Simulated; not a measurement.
# Mn2Rh4Sn2, r2SCAN: a self-consistent calculation at fixed positions

Program: an electronic-structure code (development build), plane waves with its own PAW datasets. The cell is disordered. It was generated, and needn't be a real material.

## Input

Lengths are in Å, energies in eV and positions fractional. Keys for the starting density, mixing and convergence are left out.

```yaml
crystal:
  lattice:
    - [4.077224, 0.302261, -0.778593]
    - [-0.14358, 5.206964, -0.091293]
    - [0.625114, 0.141761, 6.032572]
  atoms:
    - { symbol: Mn, position: [0.884408, 0.472303, 0.593588] }
    - { symbol: Mn, position: [0.351692, 0.148403, 0.537757] }
    - { symbol: Rh, position: [0.82517, 0.025668, 0.304258] }
    - { symbol: Rh, position: [0.841971, 0.550036, 0.171746] }
    - { symbol: Rh, position: [0.351142, 0.675191, 0.416001] }
    - { symbol: Rh, position: [0.316501, 0.481494, 0.922483] }
    - { symbol: Sn, position: [0.299969, 0.94898, 0.061288] }
    - { symbol: Sn, position: [0.765799, 0.132232, 0.87462] }
kpoints:
  mp_grid: { grid: [4, 4, 3], shift: [0.0, 0.5, 0.0] }
magnetization:
  spin_polarized: false
scf:
  occupations: { method: cold, width: 0.0109 }
  lower_state_search: "off"
hamiltonian:
  pseudopotentials: { kind: paw }
  xc: r2scan
basis:
  ecutwfc: 500
```

## Result

- Free energy: -45540.1648 eV per cell, -5692.5206 eV per atom (its zero depends on the PAW datasets)
- Energy extrapolated to zero smearing: -45540.1650 eV per cell
- Valence electrons: 126
- k-points at the start of the run: 24
- Spin: not polarised

Electrons near each atom are the smooth valence density's integral over a sphere (radii in Å: Mn 1.40, Rh 1.40, Sn 1.40). The spheres may overlap, only waves up to 11 Å⁻¹ are summed, and the values aren't ionic charges.

| Atom | Electrons |
|---|---|
| Mn 1 | 14.52 |
| Mn 2 | 14.47 |
| Rh 3 | 16.48 |
| Rh 4 | 16.39 |
| Rh 5 | 16.37 |
| Rh 6 | 16.41 |
| Sn 7 | 12.76 |
| Sn 8 | 12.71 |

Long-wave Fourier components of the smooth valence density, as the integral over the cell of the density times exp(-iG·r), in electrons:

| h k l | d, Å | Re | Im |
|---|---|---|---|
| 0 0 1 | 6.045 | -2.59 | -13.3 |
| 0 1 0 | 5.203 | -7.08 | -4.27 |
| 1 0 0 | 4.142 | -0.32 | -1.14 |
| 0 1 1 | 3.958 | 17.8 | -7.76 |
| 0 1 -1 | 3.930 | -17.8 | 8.03 |
| 1 0 -1 | 3.559 | -6.89 | 5.65 |
| 1 1 0 | 3.322 | 2.06 | -0.93 |
| 1 0 1 | 3.291 | 7.83 | -3.91 |
| 1 -1 0 | 3.166 | -15.7 | 3.15 |
| 0 0 2 | 3.023 | 16.1 | 4.21 |
| 1 1 -1 | 2.991 | 13.2 | 11.0 |
| 1 -1 -1 | 2.887 | 3.09 | 5.88 |
| 1 1 1 | 2.837 | 2.42 | 3.22 |
| 1 -1 1 | 2.729 | 2.28 | 2.07 |

This state isn't known to be the ground state. Spin polarisation was switched off, and a magnetic state may lie much lower.
